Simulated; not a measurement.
# Se4Ca2, LDA with spin-orbit coupling: a self-consistent calculation at fixed positions

Program: an electronic-structure code (development build), plane waves with its own PAW datasets. The cell is a known structure type with other elements put in, then strained and with its atoms displaced. It was generated, and needn't be a real material.

## Input

Lengths are in Å, energies in eV and positions fractional. Keys for the starting density, mixing and convergence are left out.

```yaml
crystal:
  lattice:
    - [4.05418, 0.042106, -0.025105]
    - [0.042106, 3.99364, -0.002638]
    - [-0.051295, -0.005391, 8.566525]
  atoms:
    - { symbol: Se, position: [0.022985, 0.016961, 0.983597] }
    - { symbol: Se, position: [0.455957, 0.516568, 0.987063] }
    - { symbol: Se, position: [0.483869, 0.97727, 0.627506] }
    - { symbol: Se, position: [0.954005, 0.462107, 0.349202] }
    - { symbol: Ca, position: [0.545729, 0.997815, 0.270546] }
    - { symbol: Ca, position: [0.014747, 0.57778, 0.756507] }
kpoints:
  mp_grid: { grid: [5, 5, 2], shift: [0.0, 0.0, 0.5] }
magnetization:
  noncollinear: true
  spin_orbit: true
scf:
  occupations: { method: gaussian, width: 0.0466 }
hamiltonian:
  pseudopotentials: { kind: paw_fr }
  xc: lda
basis:
  ecutwfc: 420
```

## Result

- Free energy: -25084.9561 eV per cell, -4180.8260 eV per atom (its zero depends on the PAW datasets)
- Energy extrapolated to zero smearing: -25084.9535 eV per cell
- Valence electrons: 84
- k-points at the start of the run: 25
- Spin: spinor wavefunctions, with every site's spin moment under 0.01 μB

Electrons near each atom are the smooth valence density's integral over a sphere (radii in Å: Se 1.40, Ca 1.40). The spheres may overlap, only waves up to 11 Å⁻¹ are summed, and the values aren't ionic charges.

| Atom | Electrons |
|---|---|
| Se 1 | 14.97 |
| Se 2 | 14.95 |
| Se 3 | 14.90 |
| Se 4 | 14.96 |
| Ca 5 | 8.59 |
| Ca 6 | 8.68 |

Long-wave Fourier components of the smooth valence density, as its integral over the cell times exp(-iG·r), in electrons:

| h k l | d, Å | Re | Im |
|---|---|---|---|
| 0 0 1 | 8.566 | 9.82 | 1.43 |
| 0 0 2 | 4.283 | 6.72 | 6.54 |
| 1 0 0 | 4.053 | 0.17 | -1.59 |
| 0 1 0 | 3.993 | 1.00 | 2.15 |
| 1 0 -1 | 3.681 | -3.63 | -1.19 |
| 1 0 1 | 3.647 | 9.66 | -11.7 |
| 0 1 -1 | 3.621 | 3.94 | -5.83 |
| 0 1 1 | 3.618 | -9.15 | 6.99 |
| 1 0 -2 | 2.962 | 0.47 | -26.6 |
| 1 0 2 | 2.926 | -6.65 | 13.7 |
| 0 1 -2 | 2.922 | -1.32 | 17.1 |
| 0 1 2 | 2.919 | 6.18 | -20.9 |
| 1 1 0 | 2.875 | -8.32 | -4.21 |
| 0 0 3 | 2.855 | 39.3 | 9.33 |

This state isn't known to be the ground state.
